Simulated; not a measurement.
# Sn2O4, a composed functional: a self-consistent calculation at fixed positions

Program: an electronic-structure code (development build), plane waves with its own PAW datasets. The cell matches entry 1000062 of the Crystallography Open Database, at 1.011 times its volume per atom.

## Input

Lengths are in Å, energies in eV and positions fractional. Keys for the starting density, mixing and convergence are left out.

```yaml
crystal:
  lattice:
    - [4.75546862, 0.0, 0.0]
    - [0.0, 4.75546862, 0.0]
    - [0.0, 0.0, 3.19824837]
  atoms:
    - { symbol: Sn, position: [0.0, 0.0, 0.0] }
    - { symbol: Sn, position: [0.5, 0.5, 0.5] }
    - { symbol: O, position: [0.3071, 0.3071, 0.0] }
    - { symbol: O, position: [0.1929, 0.8071, 0.5] }
    - { symbol: O, position: [0.6929, 0.6929, 0.0] }
    - { symbol: O, position: [0.8071, 0.1929, 0.5] }
kpoints:
  mp_grid: { grid: [4, 4, 6], shift: [0.5, 0.5, 0.0] }
magnetization:
  spin_polarized: false
scf:
  occupations: { method: gaussian, width: 0.0228 }
  lower_state_search: "off"
hamiltonian:
  pseudopotentials: { kind: paw }
  xc: { exchange: { rpbe: 0.14, rpw86: 0.86 }, correlation: pbe }
basis:
  ecutwfc: 420
```

## Result

- Free energy: -14425.5091 eV per cell, -2404.2515 eV per atom (its zero depends on the PAW datasets)
- Energy extrapolated to zero smearing: -14425.5091 eV per cell
- Valence electrons: 52
- k-points at the start of the run: 12
- Spin: not polarised

Electrons near each atom are the smooth valence density's integral over a sphere (radii in Å: Sn 1.40, O 0.95). The spheres may overlap, only waves up to 11 Å⁻¹ are summed, and the values aren't ionic charges.

| Atom | Electrons |
|---|---|
| Sn 1 | 12.70 |
| Sn 2 | 12.70 |
| O 3 | 5.79 |
| O 4 | 5.79 |
| O 5 | 5.79 |
| O 6 | 5.79 |

Long-wave Fourier components of the smooth valence density, as its integral over the cell times exp(-iG·r), in electrons:

| h k l | d, Å | Re | Im |
|---|---|---|---|
| 1 1 0 | 3.363 | 19.8 | 0.00 |
| 1 -1 0 | 3.363 | 19.8 | 0.00 |
| 0 1 1 | 2.654 | 8.65 | 0.00 |
| 0 1 -1 | 2.654 | 8.65 | 0.00 |
| 1 0 1 | 2.654 | 8.65 | 0.00 |
| 1 0 -1 | 2.654 | 8.65 | 0.00 |
| 0 2 0 | 2.378 | 1.87 | 0.00 |
| 2 0 0 | 2.378 | 1.87 | 0.00 |
| 1 1 1 | 2.317 | -12.9 | 0.00 |
| 1 1 -1 | 2.317 | -12.9 | 0.00 |
| 1 -1 1 | 2.317 | 12.9 | 0.00 |
| 1 -1 -1 | 2.317 | 12.9 | 0.00 |
| 1 2 0 | 2.127 | 8.19 | 0.00 |
| 1 -2 0 | 2.127 | -8.19 | 0.00 |

This state isn't known to be the ground state.
